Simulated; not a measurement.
# In2Co3S2, r2SCAN +U: a self-consistent calculation at fixed positions

Program: an electronic-structure code (development build), plane waves with its own PAW datasets. The cell matches entry 7221270 of the Crystallography Open Database, at 0.984 times its volume per atom.

## Input

Lengths are in Å, energies in eV and positions fractional. Keys for the starting density, mixing and convergence are left out.

```yaml
crystal:
  lattice:
    - [5.46325088, 0.0, 0.0]
    - [2.9039738, 4.62753691, 0.0]
    - [2.9039738, 1.60605513, 4.33988851]
  atoms:
    - { symbol: In, position: [0.0, 0.0, 0.0], spin: 0.0 }
    - { symbol: Co, position: [0.5, 0.0, 0.0], spin: 3.0 }
    - { symbol: Co, position: [0.0, 0.5, 0.0], spin: 3.0 }
    - { symbol: Co, position: [0.0, 0.0, 0.5], spin: 3.0 }
    - { symbol: S, position: [0.279, 0.279, 0.279], spin: 0.0 }
    - { symbol: S, position: [0.721, 0.721, 0.721], spin: 0.0 }
    - { symbol: In, position: [0.5, 0.5, 0.5], spin: 0.0 }
kpoints:
  mp_grid: { grid: [4, 4, 4], shift: [0.0, 0.0, 0.0] }
magnetization:
  spin_polarized: true
scf:
  occupations: { method: fermi_dirac, width: 0.0189 }
hamiltonian:
  pseudopotentials: { kind: paw }
  xc: r2scan
  hubbard:
    projectors: all-electron-ortho-atomic
    sites: [{ species: Co, l: d, u_eff: 2.28 }]
total_charge: -1
basis:
  ecutwfc: 500
```

## Result

- Free energy: -28414.9208 eV per cell, -4059.2744 eV per atom (its zero depends on the PAW datasets)
- Energy extrapolated to zero smearing: -28414.9199 eV per cell
- Valence electrons: 90
- k-points at the start of the run: 36 (the crystal's symmetry wasn't imposed)
- Spin: collinear
- Total spin moment of the cell: about 2.8 μB

Electrons near each atom are the smooth valence density's integral over a sphere (radii in Å: In 1.40, Co 1.39, S 1.32). The spheres may overlap, only waves up to 11 Å⁻¹ are summed, and the values aren't ionic charges. The spin moments are the program's own, from other spheres that don't overlap.

| Atom | Electrons | Spin moment, μB |
|---|---|---|
| In 1 | 11.52 | -0.05 |
| Co 2 | 17.30 | 1.10 |
| Co 3 | 17.30 | 1.10 |
| Co 4 | 17.28 | 1.25 |
| S 5 | 5.77 | -0.08 |
| S 6 | 5.77 | -0.08 |
| In 7 | 11.73 | -0.09 |

Long-wave Fourier components of the smooth valence density, as its integral over the cell times exp(-iG·r), in electrons:

| h k l | d, Å | Re | Im |
|---|---|---|---|
| 1 1 1 | 4.530 | -40.1 | 0.00 |
| 0 1 0 | 4.340 | 13.1 | 0.00 |
| 1 0 0 | 4.340 | 13.1 | 0.00 |
| 0 0 1 | 4.340 | 13.1 | 0.00 |
| 0 1 1 | 3.798 | -2.70 | 0.00 |
| 1 0 1 | 3.798 | -2.70 | 0.00 |
| 1 1 0 | 3.798 | -2.72 | 0.00 |
| 1 2 1 | 2.729 | 5.08 | 0.00 |
| 2 1 1 | 2.729 | 5.08 | 0.00 |
| 1 1 2 | 2.729 | 5.05 | 0.00 |
| 1 -1 0 | 2.644 | 5.61 | 0.00 |
| 0 1 -1 | 2.644 | 5.64 | 0.00 |
| 1 0 -1 | 2.644 | 5.64 | 0.00 |
| 1 2 2 | 2.338 | 8.33 | 0.00 |

This state isn't known to be the ground state.
